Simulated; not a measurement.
# BaTiO3, a composed functional: a self-consistent calculation at fixed positions

Program: an electronic-structure code (development build), plane waves with its own PAW datasets. The cell matches entry 9014668 of the Crystallography Open Database, at 0.990 times its volume per atom.

## Input

Lengths are in Å, energies in eV and positions fractional. Keys for the starting density, mixing and convergence are left out.

```yaml
crystal:
  lattice:
    - [3.9857082, 0.0, 0.0]
    - [0.0, 3.9857082, 0.0]
    - [0.0, 0.0, 4.00903159]
  atoms:
    - { symbol: Ba, position: [0.0, 0.0, 0.0] }
    - { symbol: Ti, position: [0.5, 0.5, 0.5021] }
    - { symbol: O, position: [0.5, 0.5, 0.9847] }
    - { symbol: O, position: [0.5, 0.0, 0.513] }
    - { symbol: O, position: [0.0, 0.5, 0.513] }
kpoints:
  mp_grid: { grid: [2, 2, 2], shift: [0, 0, 0] }
magnetization:
  spin_polarized: true
scf:
  occupations: { method: fermi_dirac }
hamiltonian:
  pseudopotentials: { kind: paw }
  xc: { preset: r2scan0, exx: 0.241 }
basis:
  ecutwfc: 500
```

## Result

The hybrid ran on the mesh above. Its free energy and density were then corrected to a 5×5×5 mesh, by adding the change that an r2SCAN run showed between the two meshes.

- Free energy: -10181.4777 eV per cell, -2036.2955 eV per atom (its zero depends on the PAW datasets)
- Valence electrons: 40
- k-points at the start of the run: 6
- Spin: collinear, with every site's spin moment under 0.01 μB

Electrons near each atom are the smooth valence density's integral over a sphere (radii in Å: Ba 1.40, Ti 1.40, O 0.95). The spheres may overlap, only waves up to 11 Å⁻¹ are summed, and the values aren't ionic charges.

| Atom | Electrons |
|---|---|
| Ba 1 | 7.43 |
| Ti 2 | 11.60 |
| O 3 | 5.77 |
| O 4 | 5.78 |
| O 5 | 5.78 |

Long-wave Fourier components of the smooth valence density, as its integral over the cell times exp(-iG·r), in electrons:

| h k l | d, Å | Re | Im |
|---|---|---|---|
| 0 0 1 | 4.009 | -8.46 | 1.49 |
| 0 1 0 | 3.986 | -8.47 | 0.00 |
| 1 0 0 | 3.986 | -8.47 | 0.00 |
| 0 1 1 | 2.826 | 5.39 | -0.53 |
| 0 1 -1 | 2.826 | 5.39 | 0.53 |
| 1 0 1 | 2.826 | 5.39 | -0.53 |
| 1 0 -1 | 2.826 | 5.39 | 0.53 |
| 1 1 0 | 2.818 | 5.34 | 0.00 |
| 1 -1 0 | 2.818 | 5.34 | 0.00 |
| 1 1 1 | 2.306 | 7.14 | -0.16 |
| 1 1 -1 | 2.306 | 7.14 | 0.16 |
| 1 -1 1 | 2.306 | 7.14 | -0.16 |
| 1 -1 -1 | 2.306 | 7.14 | 0.16 |
| 0 0 2 | 2.005 | 14.7 | -0.53 |

This state isn't known to be the ground state. A hybrid can settle in a wrong state on a partly filled d or f shell, so these values are doubtful.
